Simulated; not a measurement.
# TiRh3, PBE with spin-orbit coupling: a self-consistent calculation at fixed positions

Program: an electronic-structure code (development build), plane waves with its own PAW datasets. The cell matches entry 1537861 of the Crystallography Open Database, at 0.986 times its volume per atom.

## Input

Lengths are in Å, energies in eV and positions fractional. Keys for the starting density, mixing and convergence are left out.

```yaml
crystal:
  lattice:
    - [3.80453785, 0.0, 0.0]
    - [0.0, 3.80453785, 0.0]
    - [0.0, 0.0, 3.80453785]
  atoms:
    - { symbol: Ti, position: [0.0, 0.0, 0.0], spin: 1, spin_axis: [0.0, 0.0, 1.0] }
    - { symbol: Rh, position: [0.0, 0.5, 0.5], spin: 1, spin_axis: [0.0, 0.0, 1.0] }
    - { symbol: Rh, position: [0.5, 0.0, 0.5], spin: 1, spin_axis: [0.0, 0.0, 1.0] }
    - { symbol: Rh, position: [0.5, 0.5, 0.0], spin: 1, spin_axis: [0.0, 0.0, 1.0] }
kpoints:
  mp_grid: { grid: [5, 5, 5], shift: [0.5, 0.5, 0.5] }
magnetization:
  noncollinear: true
  spin_orbit: true
scf:
  occupations: { method: fermi_dirac }
hamiltonian:
  pseudopotentials: { kind: paw_fr }
  xc: pbe
basis:
  ecutwfc: 420
```

## Result

- Free energy: -21716.3235 eV per cell, -5429.0809 eV per atom (its zero depends on the PAW datasets)
- Energy extrapolated to zero smearing: -21716.2633 eV per cell
- Valence electrons: 63
- k-points at the start of the run: 18
- Spin: spinor wavefunctions, with every site's spin moment under 0.01 μB

Electrons near each atom are the smooth valence density's integral over a sphere (radii in Å: Ti 1.40, Rh 1.40). The spheres may overlap, only waves up to 11 Å⁻¹ are summed, and the values aren't ionic charges.

| Atom | Electrons |
|---|---|
| Ti 1 | 11.21 |
| Rh 2 | 16.51 |
| Rh 3 | 16.51 |
| Rh 4 | 16.51 |

Long-wave Fourier components of the smooth valence density, as its integral over the cell times exp(-iG·r), in electrons:

| h k l | d, Å | Re | Im |
|---|---|---|---|
| 0 0 1 | 3.804 | -4.02 | 0.00 |
| 0 1 0 | 3.804 | -4.02 | 0.00 |
| 1 0 0 | 3.804 | -4.02 | 0.00 |
| 0 1 1 | 2.690 | -3.06 | 0.00 |
| 0 1 -1 | 2.690 | -3.06 | 0.00 |
| 1 0 1 | 2.690 | -3.06 | 0.00 |
| 1 0 -1 | 2.690 | -3.06 | 0.00 |
| 1 1 0 | 2.690 | -3.06 | 0.00 |
| 1 -1 0 | 2.690 | -3.06 | 0.00 |
| 1 1 1 | 2.197 | 28.1 | 0.00 |
| 1 1 -1 | 2.197 | 28.1 | 0.00 |
| 1 -1 1 | 2.197 | 28.1 | 0.00 |
| 1 -1 -1 | 2.197 | 28.1 | 0.00 |
| 0 0 2 | 1.902 | 22.9 | 0.00 |

This state isn't known to be the ground state.
